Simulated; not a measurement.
# GaF6Na, PBE: a self-consistent calculation at fixed positions

Program: an electronic-structure code (development build), plane waves with its own PAW datasets. The cell is a known structure type with other elements put in, then strained and with its atoms displaced. It was generated, and needn't be a real material.

## Input

Lengths are in Å, energies in eV and positions fractional. Keys for the starting density, mixing and convergence are left out.

```yaml
crystal:
  lattice:
    - [-0.001228, 3.974433, 3.978321]
    - [3.988099, 0.000137, 3.976956]
    - [3.984681, 3.96965, 0.003555]
  atoms:
    - { symbol: Ga, position: [0.06025, 0.970644, 0.989321] }
    - { symbol: F, position: [0.792671, 0.235233, 0.191909] }
    - { symbol: F, position: [0.232254, 0.773973, 0.239753] }
    - { symbol: F, position: [0.229195, 0.807544, 0.75752] }
    - { symbol: F, position: [0.77596, 0.180543, 0.817533] }
    - { symbol: F, position: [0.157415, 0.239565, 0.807683] }
    - { symbol: F, position: [0.787845, 0.714189, 0.258324] }
    - { symbol: Na, position: [0.500706, 0.498989, 0.506851] }
kpoints:
  mp_grid: { grid: [4, 4, 4], shift: [0.0, 0.0, 0.0] }
magnetization:
  spin_polarized: false
scf:
  occupations: { method: fermi_dirac }
  lower_state_search: "off"
hamiltonian:
  pseudopotentials: { kind: paw }
  xc: pbe
basis:
  ecutwfc: 420
```

## Result

- Free energy: -10113.9355 eV per cell, -1264.2419 eV per atom (its zero depends on the PAW datasets)
- Energy extrapolated to zero smearing: -10113.7272 eV per cell
- Valence electrons: 64
- k-points at the start of the run: 36
- Spin: not polarised

Electrons near each atom are the smooth valence density's integral over a sphere (radii in Å: Ga 1.40, F 0.96, Na 1.40). The spheres may overlap, only waves up to 11 Å⁻¹ are summed, and the values aren't ionic charges.

| Atom | Electrons |
|---|---|
| Ga 1 | 16.31 |
| F 2 | 6.56 |
| F 3 | 6.74 |
| F 4 | 6.82 |
| F 5 | 6.58 |
| F 6 | 6.87 |
| F 7 | 6.54 |
| Na 8 | 8.59 |

Long-wave Fourier components of the smooth valence density, as its integral over the cell times exp(-iG·r), in electrons:

| h k l | d, Å | Re | Im |
|---|---|---|---|
| 1 0 0 | 4.596 | 11.4 | -3.35 |
| 1 1 1 | 4.595 | 9.09 | -0.97 |
| 0 1 0 | 4.594 | 8.21 | 2.00 |
| 0 0 1 | 4.589 | 10.4 | 0.50 |
| 0 1 1 | 3.987 | 30.0 | 0.78 |
| 1 1 0 | 3.976 | 30.1 | -6.61 |
| 1 0 1 | 3.972 | 29.7 | -0.42 |
| 1 2 1 | 2.816 | 6.07 | 0.14 |
| 1 -1 0 | 2.816 | 4.19 | -3.54 |
| 1 0 -1 | 2.814 | 6.99 | -3.10 |
| 1 1 2 | 2.812 | 6.48 | -0.76 |
| 2 1 1 | 2.812 | 5.91 | -7.28 |
| 0 1 -1 | 2.808 | 6.77 | -8.15 |
| 0 2 1 | 2.404 | -4.29 | 4.15 |

This state isn't known to be the ground state.
